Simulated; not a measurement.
# Tl3Se3As, revPBE: a self-consistent calculation at fixed positions

Program: an electronic-structure code (development build), plane waves with its own PAW datasets. The cell is strained, with displaced atoms. It was generated, and needn't be a real material.

## Input

Lengths are in Å, energies in eV and positions fractional. Keys for the starting density, mixing and convergence are left out.

```yaml
crystal:
  lattice:
    - [5.024488, 2.880339, 2.375505]
    - [-4.980625, 2.892811, 2.268937]
    - [0.032733, -5.806834, 2.362795]
  atoms:
    - { symbol: Tl, position: [0.173453, 0.219102, 0.604681] }
    - { symbol: Tl, position: [0.589295, 0.191936, 0.170305] }
    - { symbol: Tl, position: [0.156116, 0.532566, 0.167684] }
    - { symbol: Se, position: [0.661565, 0.716575, 0.017118] }
    - { symbol: Se, position: [0.024737, 0.643841, 0.659626] }
    - { symbol: Se, position: [0.629006, 0.022112, 0.650337] }
    - { symbol: As, position: [0.753121, 0.78381, 0.753077] }
kpoints:
  mp_grid: { grid: [4, 4, 4], shift: [0.5, 0.0, 0.5] }
magnetization:
  spin_polarized: false
scf:
  occupations: { method: fermi_dirac }
  lower_state_search: "off"
hamiltonian:
  pseudopotentials: { kind: paw }
  xc: revpbe
basis:
  ecutwfc: 420
```

## Result

- Free energy: -55643.2822 eV per cell, -7949.0403 eV per atom (its zero depends on the PAW datasets)
- Energy extrapolated to zero smearing: -55643.2469 eV per cell
- Valence electrons: 102
- k-points at the start of the run: 32
- Spin: not polarised

Electrons near each atom are the smooth valence density's integral over a sphere (radii in Å: Tl 1.40, Se 1.40, As 1.40). The spheres may overlap, only waves up to 11 Å⁻¹ are summed, and the values aren't ionic charges.

| Atom | Electrons |
|---|---|
| Tl 1 | 11.17 |
| Tl 2 | 11.19 |
| Tl 3 | 11.17 |
| Se 4 | 15.38 |
| Se 5 | 15.05 |
| Se 6 | 15.31 |
| As 7 | 15.08 |

Long-wave Fourier components of the smooth valence density, as the integral over the cell of the density times exp(-iG·r), in electrons:

| h k l | d, Å | Re | Im |
|---|---|---|---|
| 1 0 0 | 5.485 | -1.15 | 20.6 |
| 0 0 1 | 5.480 | 0.35 | 22.9 |
| 0 1 0 | 5.390 | 0.55 | 17.6 |
| 0 1 -1 | 5.020 | 8.08 | -0.21 |
| 1 0 -1 | 5.010 | 0.80 | 2.39 |
| 1 -1 0 | 5.002 | -1.05 | 10.0 |
| 1 -1 1 | 3.728 | 7.97 | 13.2 |
| 1 1 -1 | 3.678 | 6.14 | 15.4 |
| 1 -1 -1 | 3.661 | 11.3 | -7.46 |
| 1 0 1 | 3.275 | -23.8 | 18.1 |
| 1 1 0 | 3.239 | -37.7 | 23.2 |
| 0 1 1 | 3.232 | -24.2 | 21.1 |
| 0 1 -2 | 2.994 | 0.15 | -0.18 |
| 2 -1 0 | 2.988 | -5.47 | 1.95 |

This state isn't known to be the ground state.
